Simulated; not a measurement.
# Er2Rh6B4, PBE: a self-consistent calculation at fixed positions

Program: an electronic-structure code (development build), plane waves with its own PAW datasets. The cell matches entry 1510670 of the Crystallography Open Database, at 1.034 times its volume per atom.

## Input

Lengths are in Å, energies in eV and positions fractional. Keys for the starting density, mixing and convergence are left out.

```yaml
crystal:
  lattice:
    - [5.41815901, 0.0, 0.0]
    - [0.0, 9.35385795, 0.0]
    - [0.01913243, 0.0, -3.13171209]
  atoms:
    - { symbol: Er, position: [0.0, 0.0, 0.0] }
    - { symbol: Er, position: [0.5, 0.5, 0.0] }
    - { symbol: Rh, position: [0.0, 0.5, 0.5] }
    - { symbol: Rh, position: [0.5, 0.0, 0.5] }
    - { symbol: Rh, position: [0.25, 0.25, 0.5] }
    - { symbol: Rh, position: [0.75, 0.75, 0.5] }
    - { symbol: Rh, position: [0.25, 0.75, 0.5] }
    - { symbol: Rh, position: [0.75, 0.25, 0.5] }
    - { symbol: B, position: [0.0, 0.336, 0.0] }
    - { symbol: B, position: [0.5, 0.836, 0.0] }
    - { symbol: B, position: [0.0, 0.664, 0.0] }
    - { symbol: B, position: [0.5, 0.164, 0.0] }
kpoints:
  mp_grid: { grid: [4, 2, 6], shift: [0.5, 0.5, 0.0] }
magnetization:
  spin_polarized: true
scf:
  occupations: { method: fermi_dirac }
hamiltonian:
  pseudopotentials: { kind: paw }
  xc: pbe
basis:
  ecutwfc: 420
```

## Result

- Free energy: -63223.6728 eV per cell, -5268.6394 eV per atom (its zero depends on the PAW datasets)
- Energy extrapolated to zero smearing: -63223.5053 eV per cell
- Valence electrons: 158
- k-points at the start of the run: 12
- Spin: collinear
- Total spin moment of the cell: about 5.3 μB

Electrons near each atom are the smooth valence density's integral over a sphere (radii in Å: Er 1.40, Rh 1.40, B 1.15). The spheres may overlap, only waves up to 11 Å⁻¹ are summed, and the values aren't ionic charges. The spin moments are the program's own, from other spheres that don't overlap.

| Atom | Electrons | Spin moment, μB |
|---|---|---|
| Er 1 | 19.97 | 2.63 |
| Er 2 | 19.97 | 2.63 |
| Rh 3 | 16.67 | 0.01 |
| Rh 4 | 16.67 | 0.01 |
| Rh 5 | 16.61 | 0.01 |
| Rh 6 | 16.61 | 0.01 |
| Rh 7 | 16.61 | 0.01 |
| Rh 8 | 16.61 | 0.01 |
| B 9 | 2.98 | -0.01 |
| B 10 | 2.98 | -0.01 |
| B 11 | 2.98 | -0.01 |
| B 12 | 2.98 | -0.01 |

Long-wave Fourier components of the smooth valence density, as its integral over the cell times exp(-iG·r), in electrons:

| h k l | d, Å | Re | Im |
|---|---|---|---|
| 1 1 0 | 4.688 | 3.79 | 0.00 |
| 1 -1 0 | 4.688 | 3.79 | 0.00 |
| 0 2 0 | 4.677 | 4.16 | 0.00 |
| 0 0 1 | 3.132 | -30.9 | 0.00 |
| 2 0 0 | 2.709 | 11.6 | 0.00 |
| 1 3 0 | 2.702 | 11.5 | 0.00 |
| 1 -3 0 | 2.702 | 11.5 | 0.00 |
| 1 1 1 | 2.611 | 42.8 | 0.00 |
| 1 -1 1 | 2.611 | 42.8 | 0.00 |
| 0 2 1 | 2.602 | 42.9 | 0.00 |
| 0 2 -1 | 2.602 | 42.9 | 0.00 |
| 1 1 -1 | 2.598 | 42.6 | 0.00 |
| 1 -1 -1 | 2.598 | 42.6 | 0.00 |
| 2 2 0 | 2.344 | 72.0 | 0.00 |

This state isn't known to be the ground state. An open f shell has many self-consistent states, and a run often ends in a higher one.
